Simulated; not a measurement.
# Pt3Ge, a composed functional: a self-consistent calculation at fixed positions

Program: an electronic-structure code (development build), plane waves with its own PAW datasets. The cell is a known structure type with other elements put in, at an estimated volume. It was generated, and needn't be a real material.

## Input

Lengths are in Å, energies in eV and positions fractional. Keys for the starting density, mixing and convergence are left out.

```yaml
crystal:
  lattice:
    - [4.043362, 0.0, 0.0]
    - [0.0, 4.043362, 0.0]
    - [0.0, 0.0, 4.043362]
  atoms:
    - { symbol: Pt, position: [0.0, 0.5, 0.5] }
    - { symbol: Pt, position: [0.5, 0.0, 0.5] }
    - { symbol: Pt, position: [0.5, 0.5, 0.0] }
    - { symbol: Ge, position: [0.0, 0.0, 0.0] }
kpoints:
  mp_grid: { grid: [5, 5, 5], shift: [0.5, 0.5, 0.5] }
magnetization:
  spin_polarized: false
scf:
  occupations: { method: gaussian, width: 0.1093 }
  lower_state_search: "off"
hamiltonian:
  pseudopotentials: { kind: paw }
  xc:
    exchange: { pbe: { weight: 1.0, kappa: 0.985, mu: 0.1003 } }
    correlation: pbesol
basis:
  ecutwfc: 420
```

## Result

- Free energy: -41281.0161 eV per cell, -10320.2540 eV per atom (its zero depends on the PAW datasets)
- Energy extrapolated to zero smearing: -41281.0119 eV per cell
- Valence electrons: 68
- k-points at the start of the run: 10
- Spin: not polarised

Electrons near each atom are the smooth valence density's integral over a sphere (radii in Å: Pt 1.40, Ge 1.40). The spheres may overlap, only waves up to 11 Å⁻¹ are summed, and the values aren't ionic charges.

| Atom | Electrons |
|---|---|
| Pt 1 | 16.86 |
| Pt 2 | 16.86 |
| Pt 3 | 16.86 |
| Ge 4 | 12.76 |

Long-wave Fourier components of the smooth valence density, as the integral over the cell of the density times exp(-iG·r), in electrons:

| h k l | d, Å | Re | Im |
|---|---|---|---|
| 0 0 1 | 4.043 | -2.43 | 0.00 |
| 0 1 0 | 4.043 | -2.43 | 0.00 |
| 1 0 0 | 4.043 | -2.43 | 0.00 |
| 0 1 1 | 2.859 | -1.04 | 0.00 |
| 0 1 -1 | 2.859 | -1.04 | 0.00 |
| 1 0 1 | 2.859 | -1.04 | 0.00 |
| 1 0 -1 | 2.859 | -1.04 | 0.00 |
| 1 1 0 | 2.859 | -1.04 | 0.00 |
| 1 -1 0 | 2.859 | -1.04 | 0.00 |
| 1 1 1 | 2.334 | 32.4 | 0.00 |
| 1 1 -1 | 2.334 | 32.4 | 0.00 |
| 1 -1 1 | 2.334 | 32.4 | 0.00 |
| 1 -1 -1 | 2.334 | 32.4 | 0.00 |
| 0 0 2 | 2.022 | 26.8 | 0.00 |

This state isn't known to be the ground state.
